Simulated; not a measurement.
# Ir2B2Ba, PBE: a self-consistent calculation at fixed positions

Program: an electronic-structure code (development build), plane waves with its own PAW datasets. The cell is strained, with displaced atoms. It was generated, and needn't be a real material.

## Input

Lengths are in Å, energies in eV and positions fractional. Keys for the starting density, mixing and convergence are left out.

```yaml
crystal:
  lattice:
    - [0.006506, 4.043865, -0.010338]
    - [3.925306, 0.006506, 0.000504]
    - [1.965176, 2.04017, -5.562519]
  atoms:
    - { symbol: Ir, position: [0.735816, 0.28282, 0.483764] }
    - { symbol: Ir, position: [0.284505, 0.765096, 0.497858] }
    - { symbol: B, position: [0.32768, 0.361118, 0.286929] }
    - { symbol: B, position: [0.652228, 0.597026, 0.728769] }
    - { symbol: Ba, position: [0.994165, 0.009556, 0.029962] }
kpoints:
  mp_grid: { grid: [5, 5, 3], shift: [0.5, 0.0, 0.0] }
magnetization:
  spin_polarized: false
scf:
  occupations: { method: fermi_dirac, width: 0.0517 }
  lower_state_search: "off"
hamiltonian:
  pseudopotentials: { kind: paw }
  xc: pbe
basis:
  ecutwfc: 420
```

## Result

- Free energy: -30132.1064 eV per cell, -6026.4213 eV per atom (its zero depends on the PAW datasets)
- Energy extrapolated to zero smearing: -30132.0956 eV per cell
- Valence electrons: 50
- k-points at the start of the run: 38
- Spin: not polarised

Electrons near each atom are the smooth valence density's integral over a sphere (radii in Å: Ir 1.40, B 1.15, Ba 1.40). The spheres may overlap, only waves up to 11 Å⁻¹ are summed, and the values aren't ionic charges.

| Atom | Electrons |
|---|---|
| Ir 1 | 16.05 |
| Ir 2 | 16.01 |
| B 3 | 2.67 |
| B 4 | 2.52 |
| Ba 5 | 7.45 |

Long-wave Fourier components of the smooth valence density, as its integral over the cell times exp(-iG·r), in electrons:

| h k l | d, Å | Re | Im |
|---|---|---|---|
| 0 0 1 | 5.558 | -22.7 | -2.95 |
| 1 0 1 | 3.807 | 6.90 | -0.81 |
| 1 0 0 | 3.794 | -0.63 | 0.29 |
| 0 1 0 | 3.702 | 0.86 | -0.42 |
| 0 1 1 | 3.701 | 3.03 | -1.35 |
| 1 1 1 | 2.821 | -12.9 | 2.65 |
| 1 -1 0 | 2.812 | -12.8 | -1.46 |
| 0 0 2 | 2.779 | 18.5 | 1.31 |
| 1 0 2 | 2.739 | 0.09 | -1.21 |
| 1 0 -1 | 2.725 | 6.67 | 0.60 |
| 0 1 -1 | 2.695 | 6.07 | 0.26 |
| 0 1 2 | 2.694 | 4.99 | -1.11 |
| 1 1 2 | 2.519 | 17.7 | -2.53 |
| 1 -1 1 | 2.513 | 18.0 | 2.03 |

This state isn't known to be the ground state.
